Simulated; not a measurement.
# Sn2, a composed functional: a self-consistent calculation at fixed positions

Program: an electronic-structure code (development build), plane waves with its own PAW datasets. The system is an isolated atom, molecule or cluster in a periodic box.

## Input

Lengths are in Å, energies in eV and positions fractional. Keys for the starting density, mixing and convergence are left out.

```yaml
crystal:
  lattice:
    - [14.016213, 0.0, 0.0]
    - [0.0, 10.827977, 0.0]
    - [0.0, 0.0, 11.894411]
  atoms:
    - { symbol: Sn, position: [0.429239, 0.319141, 0.493686] }
    - { symbol: Sn, position: [0.266986, 0.327966, 0.380684] }
kpoints:
  mp_grid: { grid: [1, 1, 1], shift: [0.0, 0.0, 0.0] }
magnetization:
  spin_polarized: false
scf:
  occupations: { method: fermi_dirac }
  lower_state_search: "off"
hamiltonian:
  pseudopotentials: { kind: paw }
  xc: { exchange: r2scan, correlation: pbe }
basis:
  ecutwfc: 500
```

## Result

- Free energy: -12071.5861 eV per cell, -6035.7931 eV per atom (its zero depends on the PAW datasets)
- Energy extrapolated to zero smearing: -12071.4109 eV per cell
- Valence electrons: 28
- k-points at the start of the run: 1
- Spin: not polarised

Electrons near each atom are the smooth valence density's integral over a sphere (radii in Å: Sn 1.40). The spheres may overlap, only waves up to 11 Å⁻¹ are summed, and the values aren't ionic charges.

| Atom | Electrons |
|---|---|
| Sn 1 | 12.10 |
| Sn 2 | 12.10 |

Long-wave Fourier components of the smooth valence density, as its integral over the cell times exp(-iG·r), in electrons:

| h k l | d, Å | Re | Im |
|---|---|---|---|
| 1 0 0 | 14.016 | -13.7 | -19.3 |
| 0 0 1 | 11.894 | -23.2 | -9.65 |
| 0 1 0 | 10.828 | -11.8 | -23.8 |
| 1 0 1 | 9.069 | 3.69 | 16.4 |
| 1 0 -1 | 9.069 | 21.8 | 13.6 |
| 1 1 0 | 8.569 | -10.8 | 20.1 |
| 1 -1 0 | 8.569 | 21.8 | -3.40 |
| 0 1 1 | 8.007 | 1.63 | 24.1 |
| 0 1 -1 | 8.007 | 17.8 | 15.5 |
| 2 0 0 | 7.008 | -4.27 | 12.1 |
| 1 1 1 | 6.953 | 12.8 | -10.4 |
| 1 1 -1 | 6.953 | 2.39 | -24.5 |
| 1 -1 1 | 6.953 | -15.0 | -3.67 |
| 1 -1 -1 | 6.953 | -20.8 | 12.7 |

This state isn't known to be the ground state.
